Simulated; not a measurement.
# O2Sb4N4, r2SCAN: a self-consistent calculation at fixed positions

Program: an electronic-structure code (development build), plane waves with its own PAW datasets. The cell is a known structure type with other elements put in, at an estimated volume. It was generated, and needn't be a real material.

## Input

Lengths are in Å, energies in eV and positions fractional. Keys for the starting density, mixing and convergence are left out.

```yaml
crystal:
  lattice:
    - [5.07179, 3.139521, 0.0]
    - [5.07179, -3.139521, 0.0]
    - [0.0, 0.0, -5.544367]
  atoms:
    - { symbol: O, position: [0.2127, 0.7873, 0.77] }
    - { symbol: O, position: [0.7873, 0.2127, 0.27] }
    - { symbol: Sb, position: [0.3279, 0.0257, 0.7185] }
    - { symbol: Sb, position: [0.6721, 0.9743, 0.2185] }
    - { symbol: Sb, position: [0.9743, 0.6721, 0.7185] }
    - { symbol: Sb, position: [0.0257, 0.3279, 0.2185] }
    - { symbol: "N", position: [0.3419, 0.0961, 0.3733] }
    - { symbol: "N", position: [0.6581, 0.9039, 0.8733] }
    - { symbol: "N", position: [0.9039, 0.6581, 0.3733] }
    - { symbol: "N", position: [0.0961, 0.3419, 0.8733] }
kpoints:
  mp_grid: { grid: [4, 4, 3], shift: [0.0, 0.0, 0.5] }
magnetization:
  spin_polarized: false
scf:
  occupations: { method: methfessel_paxton, width: 0.0137 }
  lower_state_search: "off"
hamiltonian:
  pseudopotentials: { kind: paw }
  xc: r2scan
basis:
  ecutwfc: 500
```

## Result

- Free energy: -28661.4461 eV per cell, -2866.1446 eV per atom (its zero depends on the PAW datasets)
- Energy extrapolated to zero smearing: -28661.4461 eV per cell
- Valence electrons: 92
- k-points at the start of the run: 14
- Spin: not polarised

Electrons near each atom are the smooth valence density's integral over a sphere (radii in Å: O 0.95, Sb 1.40, N 1.02). The spheres may overlap, only waves up to 11 Å⁻¹ are summed, and the values aren't ionic charges.

| Atom | Electrons |
|---|---|
| O 1 | 5.89 |
| O 2 | 5.89 |
| Sb 3 | 13.97 |
| Sb 4 | 13.97 |
| Sb 5 | 13.97 |
| Sb 6 | 13.97 |
| N 7 | 5.17 |
| N 8 | 5.17 |
| N 9 | 5.17 |
| N 10 | 5.17 |

Long-wave Fourier components of the smooth valence density, as its integral over the cell times exp(-iG·r), in electrons:

| h k l | d, Å | Re | Im |
|---|---|---|---|
| 0 1 0 | 5.339 | 17.6 | 0.00 |
| 1 0 0 | 5.339 | 17.6 | 0.00 |
| 1 1 0 | 5.072 | -34.3 | 0.00 |
| 0 1 1 | 3.846 | -22.9 | -3.24 |
| 0 1 -1 | 3.846 | 22.9 | -3.24 |
| 1 0 1 | 3.846 | 22.9 | 3.24 |
| 1 0 -1 | 3.846 | -22.9 | 3.24 |
| 1 -1 0 | 3.139 | -19.7 | 0.00 |
| 1 2 0 | 2.977 | -23.4 | 0.00 |
| 2 1 0 | 2.977 | -23.4 | 0.00 |
| 0 0 2 | 2.772 | -39.0 | 2.82 |
| 1 -1 1 | 2.732 | 24.6 | 14.8 |
| 1 -1 -1 | 2.732 | -24.6 | 14.8 |
| 0 2 0 | 2.670 | -1.56 | 0.00 |

This state isn't known to be the ground state.
